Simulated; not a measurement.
# Sc2Si2Te2, PBE: a self-consistent calculation at fixed positions

Program: an electronic-structure code (development build), plane waves with its own PAW datasets. The cell is a known structure type with other elements put in, then strained and with its atoms displaced. It was generated, and needn't be a real material.

## Input

Lengths are in Å, energies in eV and positions fractional. Keys for the starting density, mixing and convergence are left out.

```yaml
crystal:
  lattice:
    - [-0.005701, 5.220726, -0.005802]
    - [3.55776, -0.003881, 0.006019]
    - [1.765254, 2.615494, -6.343132]
  atoms:
    - { symbol: Sc, position: [0.119989, 0.616969, 0.757845] }
    - { symbol: Sc, position: [0.897915, 0.371185, 0.236621] }
    - { symbol: Si, position: [0.248776, 0.020155, 0.995338] }
    - { symbol: Si, position: [0.741134, 0.983195, 0.00448] }
    - { symbol: Te, position: [0.282058, 0.278744, 0.43468] }
    - { symbol: Te, position: [0.698909, 0.71039, 0.584534] }
kpoints:
  mp_grid: { grid: [4, 5, 3], shift: [0.0, 0.5, 0.5] }
magnetization:
  spin_polarized: false
scf:
  occupations: { method: fermi_dirac }
  lower_state_search: "off"
hamiltonian:
  pseudopotentials: { kind: paw }
  xc: pbe
basis:
  ecutwfc: 420
```

## Result

- Free energy: -19504.4934 eV per cell, -3250.7489 eV per atom (its zero depends on the PAW datasets)
- Energy extrapolated to zero smearing: -19504.4168 eV per cell
- Valence electrons: 62
- k-points at the start of the run: 31
- Spin: not polarised

Electrons near each atom are the smooth valence density's integral over a sphere (radii in Å: Sc 1.40, Si 1.40, Te 1.40). The spheres may overlap, only waves up to 11 Å⁻¹ are summed, and the values aren't ionic charges.

| Atom | Electrons |
|---|---|
| Sc 1 | 9.99 |
| Sc 2 | 9.89 |
| Si 3 | 3.35 |
| Si 4 | 3.25 |
| Te 5 | 14.29 |
| Te 6 | 14.25 |

Long-wave Fourier components of the smooth valence density, as its integral over the cell times exp(-iG·r), in electrons:

| h k l | d, Å | Re | Im |
|---|---|---|---|
| 0 0 1 | 6.343 | -17.4 | 1.53 |
| 1 0 1 | 4.832 | 6.71 | -0.46 |
| 1 0 0 | 4.824 | 6.58 | -1.19 |
| 0 1 0 | 3.429 | -11.7 | -0.55 |
| 0 1 1 | 3.423 | -12.9 | -0.50 |
| 1 0 2 | 3.290 | 3.63 | -0.58 |
| 1 0 -1 | 3.283 | 5.28 | 2.21 |
| 0 0 2 | 3.172 | 0.83 | -1.86 |
| 1 -1 0 | 2.943 | 6.31 | 1.65 |
| 1 1 1 | 2.937 | 5.79 | 0.62 |
| 0 1 -1 | 2.727 | 19.8 | 1.17 |
| 0 1 2 | 2.718 | 19.9 | -0.51 |
| 1 -1 1 | 2.674 | -15.0 | 0.50 |
| 1 1 0 | 2.667 | -16.2 | -1.39 |

This state isn't known to be the ground state.
